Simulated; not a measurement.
# LaTe, PBEsol: a self-consistent calculation at fixed positions

Program: an electronic-structure code (development build), plane waves with its own PAW datasets. The cell is a known structure type with other elements put in, then strained and with its atoms displaced. It was generated, and needn't be a real material.

## Input

Lengths are in Å, energies in eV and positions fractional. Keys for the starting density, mixing and convergence are left out.

```yaml
crystal:
  lattice:
    - [0.037418, 3.311424, 3.327998]
    - [3.395793, 0.02031, 3.345107]
    - [3.347209, 3.279949, 0.068893]
  atoms:
    - { symbol: La, position: [0.951713, 0.041025, 0.060702] }
    - { symbol: Te, position: [0.543946, 0.566972, 0.433827] }
kpoints:
  mp_grid: { grid: [5, 5, 5], shift: [0.0, 0.0, 0.5] }
magnetization:
  spin_polarized: false
scf:
  occupations: { method: fermi_dirac }
  lower_state_search: "off"
hamiltonian:
  pseudopotentials: { kind: paw }
  xc: pbesol
basis:
  ecutwfc: 420
```

## Result

- Free energy: -13065.3807 eV per cell, -6532.6904 eV per atom (its zero depends on the PAW datasets)
- Energy extrapolated to zero smearing: -13065.3537 eV per cell
- Valence electrons: 27
- k-points at the start of the run: 63
- Spin: not polarised

Electrons near each atom are the smooth valence density's integral over a sphere (radii in Å: La 1.40, Te 1.40). The spheres may overlap, only waves up to 11 Å⁻¹ are summed, and the values aren't ionic charges.

| Atom | Electrons |
|---|---|
| La 1 | 8.21 |
| Te 2 | 14.24 |

Long-wave Fourier components of the smooth valence density, as its integral over the cell times exp(-iG·r), in electrons:

| h k l | d, Å | Re | Im |
|---|---|---|---|
| 1 1 1 | 3.874 | -5.60 | 1.29 |
| 0 1 0 | 3.842 | -4.92 | 3.21 |
| 1 0 0 | 3.817 | -5.53 | 4.79 |
| 0 0 1 | 3.768 | -5.12 | -6.63 |
| 0 1 1 | 3.352 | 14.1 | -2.88 |
| 1 1 0 | 3.301 | 12.4 | -6.30 |
| 1 0 1 | 3.285 | 14.6 | 1.05 |
| 1 2 1 | 2.383 | 7.68 | -6.15 |
| 1 -1 0 | 2.350 | 9.27 | 2.33 |
| 2 1 1 | 2.347 | 8.56 | -3.94 |
| 1 1 2 | 2.342 | 9.03 | -0.59 |
| 1 0 -1 | 2.322 | 7.35 | -3.14 |
| 0 1 -1 | 2.310 | 7.07 | -5.05 |
| 1 2 2 | 2.030 | -4.90 | 0.46 |

This state isn't known to be the ground state.
